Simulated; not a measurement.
# FeSe, PBE: a self-consistent calculation at fixed positions

Program: an electronic-structure code (development build), plane waves with its own PAW datasets. The cell is a known structure type with other elements put in, at an estimated volume. It was generated, and needn't be a real material.

## Input

Lengths are in Å, energies in eV and positions fractional. Keys for the starting density, mixing and convergence are left out.

```yaml
crystal:
  lattice:
    - [0.0, 2.742925, 2.742925]
    - [2.742925, 0.0, 2.742925]
    - [2.742925, 2.742925, 0.0]
  atoms:
    - { symbol: Fe, position: [0.0, 0.0, 0.0] }
    - { symbol: Se, position: [0.25, 0.25, 0.25] }
kpoints:
  mp_grid: { grid: [6, 6, 6], shift: [0.0, 0.0, 0.0] }
magnetization:
  spin_polarized: false
scf:
  occupations: { method: fermi_dirac }
  lower_state_search: "off"
hamiltonian:
  pseudopotentials: { kind: paw }
  xc: pbe
basis:
  ecutwfc: 420
```

## Result

- Free energy: -9949.2803 eV per cell, -4974.6401 eV per atom (its zero depends on the PAW datasets)
- Energy extrapolated to zero smearing: -9949.2321 eV per cell
- Valence electrons: 32
- k-points at the start of the run: 16
- Spin: not polarised

Electrons near each atom are the smooth valence density's integral over a sphere (radii in Å: Fe 1.40, Se 1.40). The spheres may overlap, only waves up to 11 Å⁻¹ are summed, and the values aren't ionic charges.

| Atom | Electrons |
|---|---|
| Fe 1 | 15.68 |
| Se 2 | 15.22 |

Long-wave Fourier components of the smooth valence density, as the integral over the cell of the density times exp(-iG·r), in electrons:

| h k l | d, Å | Re | Im |
|---|---|---|---|
| 0 1 0 | 3.167 | 11.8 | -11.2 |
| 1 0 0 | 3.167 | 11.8 | -11.2 |
| 0 0 1 | 3.167 | 11.8 | -11.2 |
| 1 1 1 | 3.167 | 11.8 | 11.2 |
| 0 1 1 | 2.743 | 0.64 | 0.00 |
| 1 0 1 | 2.743 | 0.64 | 0.00 |
| 1 1 0 | 2.743 | 0.64 | 0.00 |
| 1 -1 0 | 1.940 | 15.7 | 0.00 |
| 0 1 -1 | 1.940 | 15.7 | 0.00 |
| 1 0 -1 | 1.940 | 15.7 | 0.00 |
| 1 1 2 | 1.940 | 15.7 | 0.00 |
| 1 2 1 | 1.940 | 15.7 | 0.00 |
| 2 1 1 | 1.940 | 15.7 | 0.00 |
| 1 -1 1 | 1.654 | 6.80 | -6.27 |

This state isn't known to be the ground state. Spin polarisation was switched off, and a magnetic state may lie much lower.
